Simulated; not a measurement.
# Sb2Cd2Br2S4, r2SCAN: a self-consistent calculation at fixed positions

Program: an electronic-structure code (development build), plane waves with its own PAW datasets. The cell is disordered. It was generated, and needn't be a real material.

## Input

Lengths are in Å, energies in eV and positions fractional. Keys for the starting density, mixing and convergence are left out.

```yaml
crystal:
  lattice:
    - [6.91002, -0.847819, -0.137475]
    - [0.70989, 6.408701, 0.026934]
    - [-1.751616, 1.021826, 5.841923]
  atoms:
    - { symbol: Sb, position: [0.875427, 0.864414, 0.283757] }
    - { symbol: Sb, position: [0.085523, 0.259291, 0.982571] }
    - { symbol: Cd, position: [0.301538, 0.675508, 0.819516] }
    - { symbol: Cd, position: [0.387974, 0.088859, 0.495687] }
    - { symbol: Br, position: [0.808348, 0.863084, 0.761989] }
    - { symbol: Br, position: [0.65297, 0.435007, 0.74024] }
    - { symbol: S, position: [0.102551, 0.456956, 0.40871] }
    - { symbol: S, position: [0.4155, 0.679362, 0.328102] }
    - { symbol: S, position: [0.739735, 0.274692, 0.365385] }
    - { symbol: S, position: [0.481154, 0.076316, 0.007054] }
kpoints:
  mp_grid: { grid: [3, 3, 3], shift: [0.0, 0.0, 0.5] }
magnetization:
  spin_polarized: false
scf:
  occupations: { method: fermi_dirac, width: 0.074 }
  lower_state_search: "off"
hamiltonian:
  pseudopotentials: { kind: paw }
  xc: r2scan
basis:
  ecutwfc: 500
```

## Result

- Free energy: -38740.3446 eV per cell, -3874.0345 eV per atom (its zero depends on the PAW datasets)
- Energy extrapolated to zero smearing: -38740.2811 eV per cell
- Valence electrons: 108
- k-points at the start of the run: 14
- Spin: not polarised

Electrons near each atom are the smooth valence density's integral over a sphere (radii in Å: Sb 1.40, Cd 1.40, Br 1.40, S 1.32). The spheres may overlap, only waves up to 11 Å⁻¹ are summed, and the values aren't ionic charges.

| Atom | Electrons |
|---|---|
| Sb 1 | 12.69 |
| Sb 2 | 12.74 |
| Cd 3 | 18.46 |
| Cd 4 | 18.45 |
| Br 5 | 6.03 |
| Br 6 | 6.01 |
| S 7 | 5.01 |
| S 8 | 4.99 |
| S 9 | 5.00 |
| S 10 | 5.03 |

Long-wave Fourier components of the smooth valence density, as the integral over the cell of the density times exp(-iG·r), in electrons:

| h k l | d, Å | Re | Im |
|---|---|---|---|
| 1 0 0 | 6.593 | -6.07 | -17.2 |
| 0 1 0 | 6.383 | 10.1 | 1.34 |
| 0 0 1 | 5.801 | -4.86 | 4.91 |
| 1 0 -1 | 5.276 | -0.05 | 7.20 |
| 1 1 0 | 4.666 | -5.45 | 3.89 |
| 0 1 1 | 4.629 | -16.6 | -9.60 |
| 1 -1 0 | 4.510 | -4.94 | 6.49 |
| 1 -1 -1 | 4.284 | 9.85 | 34.7 |
| 0 1 -1 | 4.021 | -4.67 | 13.4 |
| 1 1 -1 | 3.880 | 5.08 | -18.2 |
| 1 0 1 | 3.793 | 26.2 | -12.8 |
| 1 1 1 | 3.433 | 16.9 | 6.22 |
| 2 0 -1 | 3.369 | -3.31 | -4.93 |
| 2 0 0 | 3.297 | -5.99 | 22.8 |

This state isn't known to be the ground state.
